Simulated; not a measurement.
# La2Co2As2O2, r2SCANh: a self-consistent calculation at fixed positions

Program: an electronic-structure code (development build), plane waves with its own PAW datasets. The cell is a known structure type with other elements put in, at an estimated volume. It was generated, and needn't be a real material.

## Input

Lengths are in Å, energies in eV and positions fractional. Keys for the starting density, mixing and convergence are left out.

```yaml
crystal:
  lattice:
    - [3.97744, 0.0, 0.0]
    - [0.0, 3.97744, 0.0]
    - [0.0, 0.0, 8.615505]
  atoms:
    - { symbol: La, position: [0.25, 0.25, 0.14154] }
    - { symbol: La, position: [0.75, 0.75, 0.85846] }
    - { symbol: Co, position: [0.75, 0.25, 0.5] }
    - { symbol: Co, position: [0.25, 0.75, 0.5] }
    - { symbol: As, position: [0.25, 0.25, 0.6512] }
    - { symbol: As, position: [0.75, 0.75, 0.3488] }
    - { symbol: O, position: [0.75, 0.25, 0.0] }
    - { symbol: O, position: [0.25, 0.75, 0.0] }
kpoints:
  mp_grid: { grid: [3, 3, 1], shift: [0, 0, 0] }
magnetization:
  spin_polarized: false
scf:
  occupations: { method: fermi_dirac }
hamiltonian:
  pseudopotentials: { kind: paw }
  xc: r2scanh
basis:
  ecutwfc: 500
```

## Result

The hybrid ran on the mesh above. Its free energy and density were then corrected to a 5×5×2 mesh, by adding the change that an r2SCAN run showed between the two meshes.

- Free energy: -33664.8916 eV per cell, -4208.1114 eV per atom (its zero depends on the PAW datasets)
- Valence electrons: 98
- k-points at the start of the run: 3
- Spin: not polarised

Electrons near each atom are the smooth valence density's integral over a sphere (radii in Å: La 1.40, Co 1.39, As 1.40, O 0.95). The spheres may overlap, only waves up to 11 Å⁻¹ are summed, and the values aren't ionic charges.

| Atom | Electrons |
|---|---|
| La 1 | 8.32 |
| La 2 | 8.32 |
| Co 3 | 16.81 |
| Co 4 | 16.81 |
| As 5 | 14.33 |
| As 6 | 14.33 |
| O 7 | 5.80 |
| O 8 | 5.80 |

Long-wave Fourier components of the smooth valence density, as its integral over the cell times exp(-iG·r), in electrons:

| h k l | d, Å | Re | Im |
|---|---|---|---|
| 0 0 1 | 8.616 | -25.5 | 0.00 |
| 0 0 2 | 4.308 | 29.3 | 0.00 |
| 0 1 1 | 3.611 | 10.1 | 0.00 |
| 0 1 -1 | 3.611 | -10.1 | 0.00 |
| 1 0 1 | 3.611 | 10.1 | 0.00 |
| 1 0 -1 | 3.611 | -10.1 | 0.00 |
| 0 1 2 | 2.922 | -26.2 | 0.00 |
| 0 1 -2 | 2.922 | 26.2 | 0.00 |
| 1 0 2 | 2.922 | -26.2 | 0.00 |
| 1 0 -2 | 2.922 | 26.2 | 0.00 |
| 0 0 3 | 2.872 | -3.56 | 0.00 |
| 1 1 0 | 2.812 | 6.77 | 0.00 |
| 1 -1 0 | 2.812 | -6.77 | 0.00 |
| 1 1 1 | 2.674 | -8.57 | 0.00 |

This state isn't known to be the ground state.
